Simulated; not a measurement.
# Cd2Ti2Ir6, HSE06: a self-consistent calculation at fixed positions

Program: an electronic-structure code (development build), plane waves with its own PAW datasets. The cell is a known structure type with other elements put in, at an estimated volume. It was generated, and needn't be a real material.

## Input

Lengths are in Å, energies in eV and positions fractional. Keys for the starting density, mixing and convergence are left out.

```yaml
crystal:
  lattice:
    - [2.647472, -1.951888, -4.864084]
    - [0.0, 3.289218, -4.864084]
    - [3.86408, 1.951888, 4.864084]
  atoms:
    - { symbol: Cd, position: [0.342, 0.342, 0.026] }
    - { symbol: Cd, position: [0.658, 0.658, 0.974] }
    - { symbol: Ti, position: [0.156, 0.156, 0.468] }
    - { symbol: Ti, position: [0.844, 0.844, 0.532] }
    - { symbol: Ir, position: [0.54, 0.97, 0.77] }
    - { symbol: Ir, position: [0.26, 0.54, 0.77] }
    - { symbol: Ir, position: [0.97, 0.26, 0.77] }
    - { symbol: Ir, position: [0.46, 0.03, 0.23] }
    - { symbol: Ir, position: [0.74, 0.46, 0.23] }
    - { symbol: Ir, position: [0.03, 0.74, 0.23] }
kpoints:
  mp_grid: { grid: [2, 2, 2], shift: [0, 0, 0] }
magnetization:
  spin_polarized: false
scf:
  occupations: { method: fermi_dirac, width: 0.0125 }
hamiltonian:
  pseudopotentials: { kind: paw }
  xc: hse06
basis:
  ecutwfc: 420
```

## Result

The hybrid ran on the mesh above. Its free energy and density were then corrected to a 4×4×3 mesh, by adding the change that a PBE run showed between the two meshes.

- Free energy: -93115.1575 eV per cell, -9311.5157 eV per atom (its zero depends on the PAW datasets)
- Valence electrons: 166
- k-points at the start of the run: 4
- Spin: not polarised

Electrons near each atom are the smooth valence density's integral over a sphere (radii in Å: Cd 1.40, Ti 1.40, Ir 1.40). The spheres may overlap, only waves up to 11 Å⁻¹ are summed, and the values aren't ionic charges.

| Atom | Electrons |
|---|---|
| Cd 1 | 20.71 |
| Cd 2 | 20.71 |
| Ti 3 | 11.69 |
| Ti 4 | 11.69 |
| Ir 5 | 16.43 |
| Ir 6 | 16.43 |
| Ir 7 | 16.43 |
| Ir 8 | 16.43 |
| Ir 9 | 16.43 |
| Ir 10 | 16.43 |

Long-wave Fourier components of the smooth valence density, as its integral over the cell times exp(-iG·r), in electrons:

| h k l | d, Å | Re | Im |
|---|---|---|---|
| 0 0 1 | 5.559 | 25.6 | 0.00 |
| 0 1 0 | 4.864 | -9.07 | 0.00 |
| 1 0 0 | 4.864 | -9.07 | 0.00 |
| 1 1 -1 | 4.864 | -9.07 | 0.00 |
| 1 0 -1 | 4.342 | -34.8 | 0.00 |
| 1 1 0 | 4.342 | -34.8 | 0.00 |
| 0 1 -1 | 4.342 | -34.8 | 0.00 |
| 0 1 1 | 3.224 | -17.8 | 0.00 |
| 1 0 1 | 3.224 | -17.8 | 0.00 |
| 1 1 -2 | 3.224 | -17.8 | 0.00 |
| 2 1 -1 | 2.936 | 14.5 | 0.00 |
| 1 2 -1 | 2.936 | 14.5 | 0.00 |
| 1 -1 0 | 2.936 | 14.5 | 0.00 |
| 1 0 -2 | 2.789 | -5.41 | 0.00 |

This state isn't known to be the ground state.
